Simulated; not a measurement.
# NiGaSi, r2SCAN: a self-consistent calculation at fixed positions

Program: an electronic-structure code (development build), plane waves with its own PAW datasets. The cell is a known structure type with other elements put in, then strained and with its atoms displaced. It was generated, and needn't be a real material.

## Input

Lengths are in Å, energies in eV and positions fractional. Keys for the starting density, mixing and convergence are left out.

```yaml
crystal:
  lattice:
    - [-0.15421, 2.791221, 2.831894]
    - [2.903026, -0.15632, 2.834003]
    - [2.746961, 2.637266, -0.000255]
  atoms:
    - { symbol: Ni, position: [0.240641, 0.285424, 0.228803] }
    - { symbol: Ga, position: [0.462915, 0.529311, 0.501079] }
    - { symbol: Si, position: [0.019604, 0.079065, 0.968117] }
kpoints:
  mp_grid: { grid: [5, 5, 6], shift: [0.5, 0.0, 0.0] }
magnetization:
  spin_polarized: false
scf:
  occupations: { method: fermi_dirac }
  lower_state_search: "off"
hamiltonian:
  pseudopotentials: { kind: paw }
  xc: r2scan
basis:
  ecutwfc: 500
```

## Result

- Free energy: -10275.0545 eV per cell, -3425.0182 eV per atom (its zero depends on the PAW datasets)
- Energy extrapolated to zero smearing: -10275.0375 eV per cell
- Valence electrons: 35
- k-points at the start of the run: 76
- Spin: not polarised

Electrons near each atom are the smooth valence density's integral over a sphere (radii in Å: Ni 1.38, Ga 1.40, Si 1.40). The spheres may overlap, only waves up to 11 Å⁻¹ are summed, and the values aren't ionic charges.

| Atom | Electrons |
|---|---|
| Ni 1 | 18.16 |
| Ga 2 | 12.21 |
| Si 3 | 3.45 |

Long-wave Fourier components of the smooth valence density, as its integral over the cell times exp(-iG·r), in electrons:

| h k l | d, Å | Re | Im |
|---|---|---|---|
| 0 1 0 | 3.398 | -11.4 | -13.0 |
| 1 0 0 | 3.395 | -7.13 | -16.8 |
| 0 0 1 | 3.159 | -6.29 | -13.5 |
| 1 1 1 | 3.159 | -7.84 | 13.1 |
| 0 1 1 | 2.889 | -3.78 | -0.78 |
| 1 1 0 | 2.833 | -3.65 | 2.08 |
| 1 0 1 | 2.780 | -3.65 | -0.51 |
| 1 -1 0 | 2.122 | 17.3 | 6.04 |
| 1 2 1 | 2.023 | 17.1 | -3.61 |
| 1 0 -1 | 2.022 | 17.3 | 0.88 |
| 0 1 -1 | 1.985 | 16.5 | -4.81 |
| 2 1 1 | 1.984 | 16.9 | 2.18 |
| 1 1 2 | 1.903 | 16.4 | 1.28 |
| 0 2 1 | 1.788 | -3.14 | 11.3 |

This state isn't known to be the ground state.
